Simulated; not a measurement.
# Fe2C2O6, r2SCAN +U: a self-consistent calculation at fixed positions

Program: an electronic-structure code (development build), plane waves with its own PAW datasets. The cell is strained, with displaced atoms. It was generated, and needn't be a real material.

## Input

Lengths are in Å, energies in eV and positions fractional. Keys for the starting density, mixing and convergence are left out.

```yaml
crystal:
  lattice:
    - [4.718993, -0.001207, 0.087736]
    - [-2.360542, 4.16272, -0.073218]
    - [-2.263976, 1.350943, 5.323308]
  atoms:
    - { symbol: Fe, position: [0.020106, 0.006705, 0.000352] }
    - { symbol: Fe, position: [0.503178, 0.493916, 0.487129] }
    - { symbol: C, position: [0.261169, 0.749046, 0.756905] }
    - { symbol: C, position: [0.750226, 0.257356, 0.250454] }
    - { symbol: O, position: [0.530077, 0.761743, 0.744956] }
    - { symbol: O, position: [0.23504, 0.023288, 0.748823] }
    - { symbol: O, position: [0.983098, 0.483426, 0.747854] }
    - { symbol: O, position: [0.477672, 0.260177, 0.254208] }
    - { symbol: O, position: [0.738381, 0.972047, 0.238582] }
    - { symbol: O, position: [0.045268, 0.531935, 0.252676] }
kpoints:
  mp_grid: { grid: [5, 5, 4], shift: [0.5, 0.5, 0.5] }
magnetization:
  spin_polarized: true
scf:
  occupations: { method: fermi_dirac }
hamiltonian:
  pseudopotentials: { kind: paw }
  xc: r2scan
  hubbard:
    projectors: all-electron-ortho-atomic
    sites: [{ species: Fe, l: d, u: 6.14, j: 0.66 }]
basis:
  ecutwfc: 500
```

## Result

- Free energy: -12883.3447 eV per cell, -1288.3345 eV per atom (its zero depends on the PAW datasets)
- Energy extrapolated to zero smearing: -12883.3447 eV per cell
- Valence electrons: 76
- k-points at the start of the run: 50
- Spin: collinear
- Total spin moment of the cell: about 0.0 μB

Electrons near each atom are the smooth valence density's integral over a sphere (radii in Å: Fe 1.40, C 1.06, O 0.95). The spheres may overlap, only waves up to 11 Å⁻¹ are summed, and the values aren't ionic charges. The spin moments are the program's own, from other spheres that don't overlap.

| Atom | Electrons | Spin moment, μB |
|---|---|---|
| Fe 1 | 15.04 | -3.49 |
| Fe 2 | 15.07 | 3.47 |
| C 3 | 5.69 | 0.00 |
| C 4 | 5.31 | 0.00 |
| O 5 | 6.00 | 0.00 |
| O 6 | 5.92 | -0.01 |
| O 7 | 5.96 | 0.00 |
| O 8 | 5.99 | 0.01 |
| O 9 | 5.88 | 0.00 |
| O 10 | 5.88 | 0.00 |

Long-wave Fourier components of the smooth valence density, as its integral over the cell times exp(-iG·r), in electrons:

| h k l | d, Å | Re | Im |
|---|---|---|---|
| 0 0 1 | 5.374 | 0.04 | -1.08 |
| 0 1 0 | 4.043 | -0.08 | -0.38 |
| 1 0 0 | 4.000 | -0.23 | -2.00 |
| 1 -1 -1 | 3.941 | 0.02 | 0.86 |
| 1 -1 0 | 3.716 | 13.2 | -1.09 |
| 0 1 1 | 3.677 | 13.6 | 1.81 |
| 1 0 -1 | 3.621 | 13.5 | -3.33 |
| 0 1 -1 | 2.916 | 32.3 | -1.45 |
| 1 0 1 | 2.912 | 31.5 | 0.32 |
| 1 -1 -2 | 2.822 | 29.9 | -3.54 |
| 0 0 2 | 2.687 | -7.21 | 1.19 |
| 1 -1 1 | 2.584 | 0.07 | -0.68 |
| 0 1 2 | 2.532 | 0.59 | -3.70 |
| 1 0 -2 | 2.505 | -0.46 | 1.05 |

This state isn't known to be the ground state.
